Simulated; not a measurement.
# B2Br6, revPBE: a self-consistent calculation at fixed positions

Program: an electronic-structure code (development build), plane waves with its own PAW datasets. The cell is strained, with displaced atoms. It was generated, and needn't be a real material.

## Input

Lengths are in Å, energies in eV and positions fractional. Keys for the starting density, mixing and convergence are left out.

```yaml
crystal:
  lattice:
    - [6.525432, -0.060442, -0.041857]
    - [-3.31506, 5.589379, 0.023674]
    - [-0.044566, 0.003376, 6.978581]
  atoms:
    - { symbol: B, position: [0.335217, 0.666384, 0.258489] }
    - { symbol: B, position: [0.669266, 0.324758, 0.741115] }
    - { symbol: Br, position: [0.0478, 0.367575, 0.243219] }
    - { symbol: Br, position: [0.683549, 0.052347, 0.749033] }
    - { symbol: Br, position: [0.645686, 0.705193, 0.253604] }
    - { symbol: Br, position: [0.953782, 0.629955, 0.753861] }
    - { symbol: Br, position: [0.313096, 0.949512, 0.246599] }
    - { symbol: Br, position: [0.372876, 0.303355, 0.750681] }
kpoints:
  mp_grid: { grid: [3, 3, 3], shift: [0.0, 0.5, 0.5] }
magnetization:
  spin_polarized: false
scf:
  occupations: { method: fermi_dirac, width: 0.0763 }
  lower_state_search: "off"
hamiltonian:
  pseudopotentials: { kind: paw }
  xc: revpbe
basis:
  ecutwfc: 420
```

## Result

- Free energy: -17043.5505 eV per cell, -2130.4438 eV per atom (its zero depends on the PAW datasets)
- Energy extrapolated to zero smearing: -17043.5505 eV per cell
- Valence electrons: 48
- k-points at the start of the run: 14
- Spin: not polarised

Electrons near each atom are the smooth valence density's integral over a sphere (radii in Å: B 1.15, Br 1.40). The spheres may overlap, only waves up to 11 Å⁻¹ are summed, and the values aren't ionic charges.

| Atom | Electrons |
|---|---|
| B 1 | 3.11 |
| B 2 | 3.31 |
| Br 3 | 6.23 |
| Br 4 | 6.29 |
| Br 5 | 6.20 |
| Br 6 | 6.23 |
| Br 7 | 6.20 |
| Br 8 | 6.25 |

Long-wave Fourier components of the smooth valence density, as its integral over the cell times exp(-iG·r), in electrons:

| h k l | d, Å | Re | Im |
|---|---|---|---|
| 0 0 1 | 6.978 | 0.10 | 0.02 |
| 1 -1 0 | 5.673 | -4.40 | -0.32 |
| 1 0 0 | 5.582 | -3.25 | 0.34 |
| 0 1 0 | 5.558 | -2.54 | -0.08 |
| 1 -1 -1 | 4.427 | -8.55 | 0.41 |
| 1 0 -1 | 4.381 | 7.92 | 0.17 |
| 1 -1 1 | 4.377 | 8.14 | -0.53 |
| 0 1 1 | 4.349 | 8.21 | -0.36 |
| 0 1 -1 | 4.346 | -8.30 | 0.11 |
| 1 0 1 | 4.337 | -7.05 | -0.66 |
| 0 0 2 | 3.489 | -24.6 | -0.14 |
| 2 -1 0 | 3.262 | -6.88 | 0.34 |
| 1 -2 0 | 3.248 | -4.69 | -0.26 |
| 1 1 0 | 3.197 | -6.64 | 0.30 |

This state isn't known to be the ground state.
